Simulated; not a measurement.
# NbP, PBE: a self-consistent calculation at fixed positions

Program: an electronic-structure code (development build), plane waves with its own PAW datasets. The cell is a known structure type with other elements put in, then strained and with its atoms displaced. It was generated, and needn't be a real material.

## Input

Lengths are in Å, energies in eV and positions fractional. Keys for the starting density, mixing and convergence are left out.

```yaml
crystal:
  lattice:
    - [0.011309, 2.447337, 2.410863]
    - [2.436285, 0.01025, 2.411922]
    - [2.447915, 2.460026, -0.00138]
  atoms:
    - { symbol: Nb, position: [0.495837, 0.491713, 0.503076] }
    - { symbol: P, position: [0.008862, 0.991566, 0.993576] }
kpoints:
  mp_grid: { grid: [6, 6, 6], shift: [0.5, 0.5, 0.0] }
magnetization:
  spin_polarized: false
scf:
  occupations: { method: gaussian, width: 0.0178 }
  lower_state_search: "off"
hamiltonian:
  pseudopotentials: { kind: paw }
  xc: pbe
basis:
  ecutwfc: 420
```

## Result

- Free energy: -5308.9545 eV per cell, -2654.4773 eV per atom (its zero depends on the PAW datasets)
- Energy extrapolated to zero smearing: -5308.9542 eV per cell
- Valence electrons: 18
- k-points at the start of the run: 108
- Spin: not polarised

Electrons near each atom are the smooth valence density's integral over a sphere (radii in Å: Nb 1.40, P 1.39). The spheres may overlap, only waves up to 11 Å⁻¹ are summed, and the values aren't ionic charges.

| Atom | Electrons |
|---|---|
| Nb 1 | 11.82 |
| P 2 | 5.40 |

Long-wave Fourier components of the smooth valence density, as its integral over the cell times exp(-iG·r), in electrons:

| h k l | d, Å | Re | Im |
|---|---|---|---|
| 0 0 1 | 2.818 | -4.75 | 0.20 |
| 1 1 1 | 2.816 | -4.74 | -0.32 |
| 0 1 0 | 2.801 | -4.72 | -0.24 |
| 1 0 0 | 2.799 | -4.72 | -0.27 |
| 1 0 1 | 2.449 | 6.25 | 0.02 |
| 0 1 1 | 2.436 | 6.18 | 0.27 |
| 1 1 0 | 2.412 | 6.05 | 0.39 |
| 1 1 2 | 1.735 | 2.70 | 0.11 |
| 0 1 -1 | 1.719 | 2.61 | 0.18 |
| 1 -1 0 | 1.719 | 2.64 | -0.07 |
| 2 1 1 | 1.718 | 2.60 | 0.22 |
| 1 0 -1 | 1.714 | 2.59 | 0.11 |
| 1 2 1 | 1.714 | 2.58 | 0.28 |
| 1 0 2 | 1.478 | -1.94 | 0.03 |

This state isn't known to be the ground state.
